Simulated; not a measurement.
# Ni4S4Tl2, PBE: a self-consistent calculation at fixed positions

Program: an electronic-structure code (development build), plane waves with its own PAW datasets. The cell is a slab in vacuum. It was generated, and needn't be a real material.

## Input

Lengths are in Å, energies in eV and positions fractional. Keys for the starting density, mixing and convergence are left out.

```yaml
crystal:
  lattice:
    - [3.766951, 0.0, 0.0]
    - [2.076948, 6.540056, 0.0]
    - [0.0, 0.0, 14.935309]
  atoms:
    - { symbol: Ni, position: [0.234073, 0.535072, 0.060333] }
    - { symbol: Ni, position: [0.173029, 0.683006, 0.299217] }
    - { symbol: Ni, position: [0.696469, 0.600514, 0.179259] }
    - { symbol: Ni, position: [0.632467, 0.751172, 0.420637] }
    - { symbol: S, position: [0.298657, 0.40244, 0.204368] }
    - { symbol: S, position: [0.231206, 0.553361, 0.442477] }
    - { symbol: S, position: [0.625134, 0.735529, 0.033605] }
    - { symbol: S, position: [0.565664, 0.886415, 0.277525] }
    - { symbol: Tl, position: [0.982173, 0.059594, 0.118614] }
    - { symbol: Tl, position: [0.910287, 0.20742, 0.354631] }
kpoints:
  mp_grid: { grid: [5, 3, 1], shift: [0.0, 0.0, 0.0] }
magnetization:
  spin_polarized: false
scf:
  occupations: { method: gaussian, width: 0.0166 }
  lower_state_search: "off"
hamiltonian:
  pseudopotentials: { kind: paw }
  xc: pbe
basis:
  ecutwfc: 420
```

## Result

- Free energy: -49856.2821 eV per cell, -4985.6282 eV per atom (its zero depends on the PAW datasets)
- Energy extrapolated to zero smearing: -49856.2808 eV per cell
- Valence electrons: 122
- k-points at the start of the run: 8
- Spin: not polarised

Electrons near each atom are the smooth valence density's integral over a sphere (radii in Å: Ni 1.38, S 1.32, Tl 1.40). The spheres may overlap, only waves up to 11 Å⁻¹ are summed, and the values aren't ionic charges.

| Atom | Electrons |
|---|---|
| Ni 1 | 17.51 |
| Ni 2 | 17.82 |
| Ni 3 | 17.78 |
| Ni 4 | 17.53 |
| S 5 | 5.40 |
| S 6 | 5.27 |
| S 7 | 5.26 |
| S 8 | 5.39 |
| Tl 9 | 11.17 |
| Tl 10 | 11.17 |

Long-wave Fourier components of the smooth valence density, as its integral over the cell times exp(-iG·r), in electrons:

| h k l | d, Å | Re | Im |
|---|---|---|---|
| 0 0 1 | 14.935 | 5.57 | -81.0 |
| 0 0 2 | 7.468 | -5.64 | -0.84 |
| 0 1 0 | 6.540 | -29.1 | 38.2 |
| 0 1 1 | 5.991 | 12.6 | 11.2 |
| 0 1 -1 | 5.991 | -34.7 | -23.5 |
| 0 0 3 | 4.978 | 6.15 | -28.7 |
| 0 1 2 | 4.920 | -9.41 | 10.9 |
| 0 1 -2 | 4.920 | 6.64 | -10.8 |
| 0 1 3 | 3.961 | 7.38 | 5.30 |
| 0 1 -3 | 3.961 | -1.52 | -1.06 |
| 0 0 4 | 3.734 | -12.4 | -4.49 |
| 1 1 0 | 3.647 | 3.96 | -2.49 |
| 1 0 0 | 3.590 | 2.53 | -0.39 |
| 1 1 1 | 3.543 | 2.13 | 3.82 |

This state isn't known to be the ground state.
